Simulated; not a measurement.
# Fe10K10S20, r2SCAN: a self-consistent calculation at fixed positions

Program: an electronic-structure code (development build), plane waves with its own PAW datasets. The cell is a slab in vacuum. It was generated, and needn't be a real material.

## Input

Lengths are in Å, energies in eV and positions fractional. Keys for the starting density, mixing and convergence are left out.

```yaml
crystal:
  lattice:
    - [6.338857, 0.0, 0.0]
    - [1.090074, 5.079486, 0.0]
    - [0.0, 0.0, 34.705488]
  atoms:
    - { symbol: Fe, position: [0.251294, 0.948715, 0.075796] }
    - { symbol: Fe, position: [0.725843, 0.317019, 0.234994] }
    - { symbol: Fe, position: [0.217071, 0.722331, 0.389246] }
    - { symbol: Fe, position: [0.689502, 0.107688, 0.544208] }
    - { symbol: Fe, position: [0.176457, 0.499513, 0.697366] }
    - { symbol: Fe, position: [0.233458, 0.433861, 0.077423] }
    - { symbol: Fe, position: [0.742711, 0.815407, 0.233231] }
    - { symbol: Fe, position: [0.20169, 0.230014, 0.384841] }
    - { symbol: Fe, position: [0.68051, 0.627747, 0.541517] }
    - { symbol: Fe, position: [0.152213, 0.002954, 0.699115] }
    - { symbol: K, position: [0.714003, 0.090771, 0.131413] }
    - { symbol: K, position: [0.180041, 0.481002, 0.287506] }
    - { symbol: K, position: [0.673305, 0.874416, 0.443936] }
    - { symbol: K, position: [0.144184, 0.255187, 0.596808] }
    - { symbol: K, position: [0.638817, 0.645887, 0.752193] }
    - { symbol: K, position: [0.772228, 0.306585, 0.024256] }
    - { symbol: K, position: [0.250408, 0.717052, 0.181077] }
    - { symbol: K, position: [0.73603, 0.08724, 0.334117] }
    - { symbol: K, position: [0.238424, 0.478078, 0.488002] }
    - { symbol: K, position: [0.697305, 0.871282, 0.643027] }
    - { symbol: S, position: [0.170456, 0.17683, 0.126378] }
    - { symbol: S, position: [0.640851, 0.572414, 0.279132] }
    - { symbol: S, position: [0.130987, 0.951855, 0.436704] }
    - { symbol: S, position: [0.617038, 0.375233, 0.590659] }
    - { symbol: S, position: [0.089811, 0.74393, 0.746037] }
    - { symbol: S, position: [0.967708, 0.78879, 0.063514] }
    - { symbol: S, position: [0.459043, 0.177616, 0.220822] }
    - { symbol: S, position: [0.913455, 0.5858, 0.374547] }
    - { symbol: S, position: [0.410492, 0.961924, 0.530147] }
    - { symbol: S, position: [0.898402, 0.356033, 0.680661] }
    - { symbol: S, position: [0.313697, 0.201483, 0.028297] }
    - { symbol: S, position: [0.797351, 0.599736, 0.183486] }
    - { symbol: S, position: [0.282123, 0.974685, 0.335662] }
    - { symbol: S, position: [0.762854, 0.382746, 0.495526] }
    - { symbol: S, position: [0.264789, 0.75236, 0.647666] }
    - { symbol: S, position: [0.512273, 0.609717, 0.090347] }
    - { symbol: S, position: [0.991022, 0.005759, 0.243715] }
    - { symbol: S, position: [0.47225, 0.396413, 0.399819] }
    - { symbol: S, position: [0.958106, 0.778602, 0.557492] }
    - { symbol: S, position: [0.440142, 0.140974, 0.710362] }
kpoints:
  mp_grid: { grid: [3, 4, 1], shift: [0.5, 0.0, 0.0] }
magnetization:
  spin_polarized: false
scf:
  occupations: { method: gaussian, width: 0.0396 }
  lower_state_search: "off"
hamiltonian:
  pseudopotentials: { kind: paw }
  xc: r2scan
basis:
  ecutwfc: 500
```

## Result

- Free energy: -78424.4434 eV per cell, -1960.6111 eV per atom (its zero depends on the PAW datasets)
- Energy extrapolated to zero smearing: -78424.4240 eV per cell
- Valence electrons: 370
- k-points at the start of the run: 7
- Spin: not polarised

Electrons near each atom are the smooth valence density's integral over a sphere (radii in Å: Fe 1.40, K 1.40, S 1.32). The spheres may overlap, only waves up to 11 Å⁻¹ are summed, and the values aren't ionic charges.

| Atom | Electrons |
|---|---|
| Fe 1 | 16.32 |
| Fe 2 | 16.64 |
| Fe 3 | 16.35 |
| Fe 4 | 16.32 |
| Fe 5 | 16.21 |
| Fe 6 | 16.22 |
| Fe 7 | 16.46 |
| Fe 8 | 16.05 |
| Fe 9 | 16.46 |
| Fe 10 | 16.18 |
| K 11 | 7.87 |
| K 12 | 7.87 |
| K 13 | 7.87 |
| K 14 | 7.87 |
| K 15 | 7.84 |
| K 16 | 7.84 |
| K 17 | 7.88 |
| K 18 | 7.87 |
| K 19 | 7.87 |
| K 20 | 7.88 |
| S 21 | 5.45 |
| S 22 | 5.56 |
| S 23 | 5.47 |
| S 24 | 5.45 |
| S 25 | 5.46 |
| S 26 | 5.40 |
| S 27 | 5.49 |
| S 28 | 5.34 |
| S 29 | 5.47 |
| S 30 | 5.43 |
| S 31 | 5.48 |
| S 32 | 5.46 |
| S 33 | 5.38 |
| S 34 | 5.50 |
| S 35 | 5.35 |
| S 36 | 5.41 |
| S 37 | 5.61 |
| S 38 | 5.51 |
| S 39 | 5.45 |
| S 40 | 5.43 |

Long-wave Fourier components of the smooth valence density, as its integral over the cell times exp(-iG·r), in electrons:

| h k l | d, Å | Re | Im |
|---|---|---|---|
| 0 0 1 | 34.706 | -76.3 | -64.7 |
| 0 0 2 | 17.353 | -12.6 | -78.2 |
| 0 0 3 | 11.569 | 27.6 | -40.6 |
| 0 0 4 | 8.676 | 17.0 | -7.68 |
| 0 0 5 | 6.941 | -20.5 | -10.1 |
| 1 0 0 | 6.198 | 6.62 | -19.1 |
| 1 0 1 | 6.101 | 13.2 | -9.10 |
| 1 0 -1 | 6.101 | -8.20 | -21.9 |
| 1 0 2 | 5.837 | -7.43 | -3.22 |
| 1 0 -2 | 5.837 | -23.2 | -7.92 |
| 0 0 6 | 5.784 | -53.7 | -102 |
| 1 0 3 | 5.463 | -71.7 | -74.9 |
| 1 0 -3 | 5.463 | 125 | -36.1 |
| 0 1 0 | 5.080 | 0.03 | 1.71 |

This state isn't known to be the ground state.
